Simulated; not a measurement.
# K2Ge2Cd2, a composed functional: a self-consistent calculation at fixed positions

Program: an electronic-structure code (development build), plane waves with its own PAW datasets. The cell is a known structure type with other elements put in, at an estimated volume. It was generated, and needn't be a real material.

## Input

Lengths are in Å, energies in eV and positions fractional. Keys for the starting density, mixing and convergence are left out.

```yaml
crystal:
  lattice:
    - [4.711184, 0.0, 0.0]
    - [-2.355592, 4.08001, 0.0]
    - [0.0, 0.0, 9.422369]
  atoms:
    - { symbol: K, position: [0.0, 0.0, 0.0] }
    - { symbol: K, position: [0.0, 0.0, 0.5] }
    - { symbol: Ge, position: [0.3333, 0.6667, 0.75] }
    - { symbol: Ge, position: [0.6666, 0.3333, 0.25] }
    - { symbol: Cd, position: [0.3333, 0.6667, 0.25] }
    - { symbol: Cd, position: [0.6666, 0.3333, 0.75] }
kpoints:
  mp_grid: { grid: [3, 3, 1], shift: [0, 0, 0] }
magnetization:
  spin_polarized: false
scf:
  occupations: { method: fermi_dirac, width: 0.0314 }
hamiltonian:
  pseudopotentials: { kind: paw }
  xc:
    exchange: hjs_pbesol
    correlation: pbesol
    exx: { coeff: 0.295, omega: 0.205 }
basis:
  ecutwfc: 420
```

## Result

The hybrid ran on the mesh above. Its free energy and density were then corrected to a 5×5×2 mesh, by adding the change that a PBEsol run showed between the two meshes.

- Free energy: -28007.6574 eV per cell, -4667.9429 eV per atom (its zero depends on the PAW datasets)
- Valence electrons: 86
- k-points at the start of the run: 4
- Spin: not polarised

Electrons near each atom are the smooth valence density's integral over a sphere (radii in Å: K 1.40, Ge 1.40, Cd 1.40). The spheres may overlap, only waves up to 11 Å⁻¹ are summed, and the values aren't ionic charges.

| Atom | Electrons |
|---|---|
| K 1 | 7.89 |
| K 2 | 7.89 |
| Ge 3 | 12.78 |
| Ge 4 | 12.78 |
| Cd 5 | 18.78 |
| Cd 6 | 18.78 |

Long-wave Fourier components of the smooth valence density, as its integral over the cell times exp(-iG·r), in electrons:

| h k l | d, Å | Re | Im |
|---|---|---|---|
| 0 0 2 | 4.711 | -43.6 | 0.00 |
| 0 1 0 | 4.080 | -14.5 | 0.00 |
| 1 0 0 | 4.080 | -14.5 | -0.01 |
| 1 -1 0 | 4.080 | -14.5 | -0.01 |
| 0 1 1 | 3.744 | 7.68 | 0.00 |
| 0 1 -1 | 3.744 | -7.68 | 0.00 |
| 1 0 1 | 3.744 | -7.68 | 0.00 |
| 1 0 -1 | 3.744 | 7.68 | 0.00 |
| 1 -1 1 | 3.744 | 7.68 | 0.00 |
| 1 -1 -1 | 3.744 | -7.68 | 0.00 |
| 0 1 2 | 3.084 | 33.8 | 0.00 |
| 0 1 -2 | 3.084 | 33.8 | 0.00 |
| 1 0 2 | 3.084 | 33.8 | 0.01 |
| 1 0 -2 | 3.084 | 33.8 | 0.01 |

This state isn't known to be the ground state.
